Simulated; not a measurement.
# NiMn, PBE with spin-orbit coupling: a self-consistent calculation at fixed positions

Program: an electronic-structure code (development build), plane waves with its own PAW datasets. The cell is a known structure type with other elements put in, at an estimated volume. It was generated, and needn't be a real material.

## Input

Lengths are in Å, energies in eV and positions fractional. Keys for the starting density, mixing and convergence are left out.

```yaml
crystal:
  lattice:
    - [2.60803016, 0.0, 0.0]
    - [0.0, 2.60803016, 0.0]
    - [0.0, 0.0, 3.68831163]
  atoms:
    - { symbol: Ni, position: [0.0, 0.0, 0.0], spin: 1.78, spin_axis: [0.0, 0.0, 1.0] }
    - { symbol: Mn, position: [0.5, 0.5, 0.5], spin: 4.02, spin_axis: [0.22672, 0.0, -0.97396] }
kpoints:
  mp_grid: { grid: [7, 7, 5], shift: [0.5, 0.5, 0.5] }
magnetization:
  noncollinear: true
  spin_orbit: true
scf:
  occupations: { method: fermi_dirac }
hamiltonian:
  pseudopotentials: { kind: paw_fr }
  xc: pbe
basis:
  ecutwfc: 420
```

## Result

The moments were held by a constraint that the input above leaves out: spin_locking {"lock_directions": true}.

- Free energy: -9738.8262 eV per cell, -4869.4131 eV per atom (its zero depends on the PAW datasets)
- Energy extrapolated to zero smearing: -9738.7672 eV per cell
- Valence electrons: 33
- k-points at the start of the run: 72
- Spin: spinor wavefunctions
- Total spin moment of the cell: about (0.7, 0.0, -3.0) μB

Electrons near each atom are the smooth valence density's integral over a sphere (radii in Å: Ni 1.38, Mn 1.40). The spheres may overlap, only waves up to 11 Å⁻¹ are summed, and the values aren't ionic charges. The spin moments are the program's own, under a smooth weight round each atom that overlaps its neighbours', so an atom can show some of a neighbour's spin and they needn't add up to the total.

| Atom | Electrons | Spin moment (x, y, z), μB |
|---|---|---|
| Ni 1 | 17.77 | 0.01, 0.00, -0.06 |
| Mn 2 | 14.53 | 0.66, 0.00, -2.83 |

Long-wave Fourier components of the smooth valence density, as its integral over the cell times exp(-iG·r), in electrons:

| h k l | d, Å | Re | Im |
|---|---|---|---|
| 0 0 1 | 3.688 | 3.23 | 0.00 |
| 0 1 0 | 2.608 | 3.19 | 0.00 |
| 1 0 0 | 2.608 | 3.19 | 0.00 |
| 0 1 1 | 2.129 | 18.9 | 0.00 |
| 0 1 -1 | 2.129 | 18.9 | 0.00 |
| 1 0 1 | 2.129 | 18.9 | 0.00 |
| 1 0 -1 | 2.129 | 18.9 | 0.00 |
| 0 0 2 | 1.844 | 16.6 | 0.00 |
| 1 1 0 | 1.844 | 16.6 | 0.00 |
| 1 -1 0 | 1.844 | 16.6 | 0.00 |
| 1 1 1 | 1.649 | 2.71 | 0.00 |
| 1 1 -1 | 1.649 | 2.71 | 0.00 |
| 1 -1 1 | 1.649 | 2.71 | 0.00 |
| 1 -1 -1 | 1.649 | 2.71 | 0.00 |
